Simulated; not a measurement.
# Ir4Ge8Pr4, a composed functional: a self-consistent calculation at fixed positions

Program: an electronic-structure code (development build), plane waves with its own PAW datasets. The cell is a known structure type with other elements put in, at an estimated volume. It was generated, and needn't be a real material.

## Input

Lengths are in Å, energies in eV and positions fractional. Keys for the starting density, mixing and convergence are left out.

```yaml
crystal:
  lattice:
    - [0.0, 0.0, 8.976992]
    - [4.338886, 0.0, 0.0]
    - [2.169443, 8.120813, -4.488496]
  atoms:
    - { symbol: Ir, position: [0.3962, 0.3553, 0.2894] }
    - { symbol: Ir, position: [0.1068, 0.6447, 0.7106] }
    - { symbol: Ir, position: [0.6038, 0.6447, 0.7106] }
    - { symbol: Ir, position: [0.8932, 0.3553, 0.2894] }
    - { symbol: Ge, position: [0.6443, 0.2026, 0.5948] }
    - { symbol: Ge, position: [0.0495, 0.7974, 0.4052] }
    - { symbol: Ge, position: [0.3557, 0.7974, 0.4052] }
    - { symbol: Ge, position: [0.9505, 0.2026, 0.5948] }
    - { symbol: Ge, position: [0.5739, 0.4261, 0.1478] }
    - { symbol: Ge, position: [0.4261, 0.5739, 0.8522] }
    - { symbol: Pr, position: [0.2575, 0.0, 0.0] }
    - { symbol: Pr, position: [0.7425, 0.0, 0.0] }
    - { symbol: Ge, position: [0.0761, 0.4239, 0.1522] }
    - { symbol: Ge, position: [0.9239, 0.5761, 0.8478] }
    - { symbol: Pr, position: [0.7106, 0.7894, 0.4212] }
    - { symbol: Pr, position: [0.2894, 0.2106, 0.5788] }
kpoints:
  mp_grid: { grid: [3, 4, 3], shift: [0.0, 0.0, 0.5] }
magnetization:
  spin_polarized: false
scf:
  occupations: { method: fermi_dirac, width: 0.0206 }
  lower_state_search: "off"
hamiltonian:
  pseudopotentials: { kind: paw }
  xc: { exchange: { slater: 0.11, rpw86: 0.89 }, correlation: pbe }
basis:
  ecutwfc: 420
```

## Result

- Free energy: -110184.2791 eV per cell, -6886.5174 eV per atom (its zero depends on the PAW datasets)
- Energy extrapolated to zero smearing: -110184.2393 eV per cell
- Valence electrons: 232
- k-points at the start of the run: 14
- Spin: not polarised

Electrons near each atom are the smooth valence density's integral over a sphere (radii in Å: Ir 1.40, Ge 1.40, Pr 1.40). The spheres may overlap, only waves up to 11 Å⁻¹ are summed, and the values aren't ionic charges.

| Atom | Electrons |
|---|---|
| Ir 1 | 16.14 |
| Ir 2 | 16.14 |
| Ir 3 | 16.14 |
| Ir 4 | 16.14 |
| Ge 5 | 13.23 |
| Ge 6 | 13.23 |
| Ge 7 | 13.23 |
| Ge 8 | 13.23 |
| Ge 9 | 13.27 |
| Ge 10 | 13.27 |
| Pr 11 | 10.35 |
| Pr 12 | 10.35 |
| Ge 13 | 13.06 |
| Ge 14 | 13.06 |
| Pr 15 | 10.50 |
| Pr 16 | 10.50 |

Long-wave Fourier components of the smooth valence density, as its integral over the cell times exp(-iG·r), in electrons:

| h k l | d, Å | Re | Im |
|---|---|---|---|
| 0 0 1 | 8.121 | -25.4 | 0.00 |
| 1 0 0 | 7.857 | 1.64 | 0.00 |
| 1 0 -1 | 7.857 | 1.64 | 0.00 |
| 1 0 1 | 4.636 | -10.3 | 0.00 |
| 1 0 -2 | 4.636 | -10.3 | 0.00 |
| 2 0 -1 | 4.489 | -22.5 | 0.00 |
| 0 1 0 | 4.192 | -38.5 | 0.00 |
| 0 1 1 | 4.192 | -38.5 | 0.00 |
| 0 0 2 | 4.060 | -17.1 | 0.00 |
| 2 0 0 | 3.928 | 21.9 | 0.00 |
| 2 0 -2 | 3.928 | 21.9 | 0.00 |
| 1 1 0 | 3.906 | 9.72 | 0.00 |
| 1 -1 -1 | 3.906 | 9.72 | 0.00 |
| 1 1 1 | 3.520 | -8.18 | 0.00 |

This state isn't known to be the ground state.
